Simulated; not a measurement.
# Pt5F30Zn5, revPBE: a self-consistent calculation at fixed positions

Program: an electronic-structure code (development build), plane waves with its own PAW datasets. The cell is a slab in vacuum. It was generated, and needn't be a real material.

## Input

Lengths are in Å, energies in eV and positions fractional. Keys for the starting density, mixing and convergence are left out.

```yaml
crystal:
  lattice:
    - [5.189527, 0.0, 0.0]
    - [-2.702348, -4.75627, 0.0]
    - [0.0, 0.0, 36.79511435]
  atoms:
    - { symbol: Pt, position: [0.207787, 0.919937, 0.26929817] }
    - { symbol: Pt, position: [0.577511, 0.631386, 0.37889875] }
    - { symbol: Pt, position: [0.877398, 0.336996, 0.49175814] }
    - { symbol: Pt, position: [0.19549, 0.004735, 0.60390067] }
    - { symbol: Pt, position: [0.611173, 0.727161, 0.72688207] }
    - { symbol: F, position: [0.284688, 0.732203, 0.23100893] }
    - { symbol: F, position: [0.578641, 0.451484, 0.33622719] }
    - { symbol: F, position: [0.031988, 0.231297, 0.45347051] }
    - { symbol: F, position: [0.390179, 0.915805, 0.56751368] }
    - { symbol: F, position: [0.698842, 0.611243, 0.67959674] }
    - { symbol: F, position: [0.088915, 0.571292, 0.301028] }
    - { symbol: F, position: [0.456272, 0.288737, 0.40543697] }
    - { symbol: F, position: [0.822006, 0.969568, 0.51995832] }
    - { symbol: F, position: [0.232326, 0.751823, 0.64138545] }
    - { symbol: F, position: [0.567958, 0.416324, 0.74639476] }
    - { symbol: F, position: [0.710161, 0.631012, 0.25414288] }
    - { symbol: F, position: [0.15175, 0.397683, 0.36709389] }
    - { symbol: F, position: [0.464312, 0.097901, 0.48421987] }
    - { symbol: F, position: [0.846676, 0.849558, 0.59289625] }
    - { symbol: F, position: [0.16227, 0.53349, 0.70403582] }
    - { symbol: F, position: [0.062389, 0.040697, 0.30979987] }
    - { symbol: F, position: [0.400447, 0.77459, 0.4255058] }
    - { symbol: F, position: [0.778937, 0.483737, 0.53107284] }
    - { symbol: F, position: [0.112976, 0.169499, 0.64916562] }
    - { symbol: F, position: [0.501943, 0.944218, 0.76251041] }
    - { symbol: F, position: [0.236143, 0.210381, 0.24336509] }
    - { symbol: F, position: [0.571937, 0.89724, 0.35530511] }
    - { symbol: F, position: [0.927944, 0.659144, 0.46469995] }
    - { symbol: F, position: [0.245012, 0.333647, 0.58018246] }
    - { symbol: F, position: [0.673172, 0.053913, 0.6938672] }
    - { symbol: F, position: [0.574648, 0.093752, 0.28562277] }
    - { symbol: F, position: [0.95826, 0.839022, 0.39982989] }
    - { symbol: F, position: [0.285253, 0.515469, 0.51137209] }
    - { symbol: F, position: [0.632483, 0.235045, 0.61926651] }
    - { symbol: F, position: [0.010003, 0.959156, 0.73145003] }
    - { symbol: Zn, position: [0.851417, 0.22675, 0.32669667] }
    - { symbol: Zn, position: [0.198359, 0.948106, 0.44387248] }
    - { symbol: Zn, position: [0.519117, 0.681994, 0.55184003] }
    - { symbol: Zn, position: [0.910485, 0.383491, 0.66196218] }
    - { symbol: Zn, position: [0.267078, 0.092437, 0.76899107] }
kpoints:
  mp_grid: { grid: [4, 4, 1], shift: [0.0, 0.5, 0.0] }
magnetization:
  spin_polarized: false
scf:
  occupations: { method: fermi_dirac, width: 0.1313 }
  lower_state_search: "off"
hamiltonian:
  pseudopotentials: { kind: paw }
  xc: revpbe
efield:
  axis: 3
  dipole_correction: true
basis:
  ecutwfc: 420
```

## Result

- Free energy: -103542.4133 eV per cell, -2588.5603 eV per atom (its zero depends on the PAW datasets)
- Energy extrapolated to zero smearing: -103542.1352 eV per cell
- Valence electrons: 360
- k-points at the start of the run: 8
- Spin: not polarised

Electrons near each atom are the smooth valence density's integral over a sphere (radii in Å: Pt 1.40, F 0.96, Zn 1.40). The spheres may overlap, only waves up to 11 Å⁻¹ are summed, and the values aren't ionic charges.

| Atom | Electrons |
|---|---|
| Pt 1 | 17.85 |
| Pt 2 | 18.10 |
| Pt 3 | 17.74 |
| Pt 4 | 18.34 |
| Pt 5 | 17.77 |
| F 6 | 6.62 |
| F 7 | 6.73 |
| F 8 | 6.79 |
| F 9 | 6.82 |
| F 10 | 6.69 |
| F 11 | 6.73 |
| F 12 | 6.75 |
| F 13 | 6.67 |
| F 14 | 6.68 |
| F 15 | 6.91 |
| F 16 | 6.51 |
| F 17 | 6.73 |
| F 18 | 6.77 |
| F 19 | 7.08 |
| F 20 | 6.68 |
| F 21 | 6.77 |
| F 22 | 6.70 |
| F 23 | 6.79 |
| F 24 | 6.70 |
| F 25 | 6.77 |
| F 26 | 6.70 |
| F 27 | 6.95 |
| F 28 | 6.85 |
| F 29 | 6.76 |
| F 30 | 6.71 |
| F 31 | 6.86 |
| F 32 | 6.78 |
| F 33 | 6.76 |
| F 34 | 6.72 |
| F 35 | 6.85 |
| Zn 36 | 11.73 |
| Zn 37 | 12.55 |
| Zn 38 | 12.00 |
| Zn 39 | 11.66 |
| Zn 40 | 12.10 |

Long-wave Fourier components of the smooth valence density, as its integral over the cell times exp(-iG·r), in electrons:

| h k l | d, Å | Re | Im |
|---|---|---|---|
| 0 0 1 | 36.795 | -200 | 4.83 |
| 0 0 2 | 18.398 | -39.6 | 2.82 |
| 0 0 3 | 12.265 | 55.4 | -5.40 |
| 0 0 4 | 9.199 | 40.8 | -4.96 |
| 0 0 5 | 7.359 | -27.1 | 6.92 |
| 0 0 6 | 6.133 | -32.8 | 5.25 |
| 0 0 7 | 5.256 | 5.47 | -11.3 |
| 0 1 0 | 4.756 | 21.4 | 12.7 |
| 0 1 1 | 4.717 | 0.22 | 4.39 |
| 0 1 -1 | 4.717 | -3.04 | -7.10 |
| 0 1 2 | 4.605 | -16.9 | -17.0 |
| 0 1 -2 | 4.605 | -17.4 | -5.78 |
| 0 0 8 | 4.599 | 39.6 | 7.10 |
| 1 -1 0 | 4.599 | 9.14 | -10.2 |

This state isn't known to be the ground state.
